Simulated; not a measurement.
# AgSbLi2, a composed functional: a self-consistent calculation at fixed positions

Program: an electronic-structure code (development build), plane waves with its own PAW datasets. The cell is strained, with displaced atoms. It was generated, and needn't be a real material.

## Input

Lengths are in Å, energies in eV and positions fractional. Keys for the starting density, mixing and convergence are left out.

```yaml
crystal:
  lattice:
    - [0.003643, 3.384922, 3.315771]
    - [3.36944, 0.007023, 3.312391]
    - [3.289425, 3.301527, 0.087038]
  atoms:
    - { symbol: Ag, position: [0.803441, 0.757897, 0.767156] }
    - { symbol: Sb, position: [0.016164, 0.026886, 0.953863] }
    - { symbol: Li, position: [0.225592, 0.210699, 0.270412] }
    - { symbol: Li, position: [0.486591, 0.486144, 0.475876] }
kpoints:
  mp_grid: { grid: [5, 5, 5], shift: [0.5, 0.5, 0.5] }
magnetization:
  spin_polarized: false
scf:
  occupations: { method: gaussian, width: 0.1013 }
  lower_state_search: "off"
hamiltonian:
  pseudopotentials: { kind: paw }
  xc: { exchange: r2scan, correlation: pbesol }
basis:
  ecutwfc: 500
```

## Result

- Free energy: -14533.7191 eV per cell, -3633.4298 eV per atom (its zero depends on the PAW datasets)
- Energy extrapolated to zero smearing: -14533.7191 eV per cell
- Valence electrons: 40
- k-points at the start of the run: 63
- Spin: not polarised

Electrons near each atom are the smooth valence density's integral over a sphere (radii in Å: Ag 1.40, Sb 1.40, Li 1.40). The spheres may overlap, only waves up to 11 Å⁻¹ are summed, and the values aren't ionic charges.

| Atom | Electrons |
|---|---|
| Ag 1 | 18.16 |
| Sb 2 | 13.28 |
| Li 3 | 2.75 |
| Li 4 | 2.59 |

Long-wave Fourier components of the smooth valence density, as the integral over the cell of the density times exp(-iG·r), in electrons:

| h k l | d, Å | Re | Im |
|---|---|---|---|
| 1 1 1 | 3.863 | 1.24 | -11.4 |
| 1 0 0 | 3.855 | 13.8 | 10.5 |
| 0 1 0 | 3.850 | 9.77 | 10.6 |
| 0 0 1 | 3.728 | 9.31 | 15.0 |
| 1 0 1 | 3.338 | -2.79 | 8.09 |
| 0 1 1 | 3.326 | -3.83 | 3.54 |
| 1 1 0 | 3.269 | -3.12 | 2.05 |
| 1 -1 0 | 2.384 | 20.2 | -2.62 |
| 2 1 1 | 2.369 | 16.8 | -6.86 |
| 1 2 1 | 2.362 | 18.6 | -4.90 |
| 1 1 2 | 2.329 | 17.8 | -2.67 |
| 0 1 -1 | 2.304 | 19.1 | -1.92 |
| 1 0 -1 | 2.302 | 19.0 | -4.48 |
| 2 0 1 | 2.032 | -1.84 | -4.54 |

This state isn't known to be the ground state.
